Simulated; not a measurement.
# RbGdS2, r2SCAN: a self-consistent calculation at fixed positions

Program: an electronic-structure code (development build), plane waves with its own PAW datasets. The cell matches entry 4004090 of the Crystallography Open Database, at 0.969 times its volume per atom.

## Input

Lengths are in Å, energies in eV and positions fractional. Keys for the starting density, mixing and convergence are left out.

```yaml
crystal:
  lattice:
    - [2.02700427, 1.17029853, 7.54414568]
    - [-2.02700427, 1.17029853, 7.54414568]
    - [0.0, -2.34058716, 7.54414568]
  atoms:
    - { symbol: Rb, position: [0.0, 0.0, 0.0] }
    - { symbol: Gd, position: [0.5, 0.5, 0.5] }
    - { symbol: S, position: [0.2324, 0.2324, 0.2324] }
    - { symbol: S, position: [0.7676, 0.7676, 0.7676] }
kpoints:
  mp_grid: { grid: [5, 5, 5], shift: [0.5, 0.5, 0.5] }
magnetization:
  spin_polarized: false
scf:
  occupations: { method: fermi_dirac }
  lower_state_search: standard
hamiltonian:
  pseudopotentials: { kind: paw }
  xc: r2scan
basis:
  ecutwfc: 500
```

## Result

- Free energy: -14435.7639 eV per cell, -3608.9410 eV per atom (its zero depends on the PAW datasets)
- Energy extrapolated to zero smearing: -14435.6818 eV per cell
- Valence electrons: 39
- k-points at the start of the run: 19
- Spin: not polarised

Electrons near each atom are the smooth valence density's integral over a sphere (radii in Å: Rb 1.40, Gd 1.40, S 1.32). The spheres may overlap, only waves up to 11 Å⁻¹ are summed, and the values aren't ionic charges.

| Atom | Electrons |
|---|---|
| Rb 1 | 7.49 |
| Gd 2 | 15.76 |
| S 3 | 5.40 |
| S 4 | 5.40 |

Long-wave Fourier components of the smooth valence density, as its integral over the cell times exp(-iG·r), in electrons:

| h k l | d, Å | Re | Im |
|---|---|---|---|
| 1 1 1 | 7.544 | -11.9 | 0.00 |
| 2 2 2 | 3.772 | 11.8 | 0.00 |
| 0 0 1 | 3.469 | -5.96 | 0.00 |
| 0 1 0 | 3.469 | -5.96 | 0.00 |
| 1 0 0 | 3.469 | -5.96 | 0.00 |
| 1 1 0 | 3.353 | 9.91 | 0.00 |
| 0 1 1 | 3.353 | 9.91 | 0.00 |
| 1 0 1 | 3.353 | 9.91 | 0.00 |
| 1 1 2 | 2.983 | 19.4 | 0.00 |
| 1 2 1 | 2.983 | 19.4 | 0.00 |
| 2 1 1 | 2.983 | 19.4 | 0.00 |
| 1 2 2 | 2.774 | -3.60 | 0.00 |
| 2 1 2 | 2.774 | -3.60 | 0.00 |
| 2 2 1 | 2.774 | -3.60 | 0.00 |

This state isn't known to be the ground state.
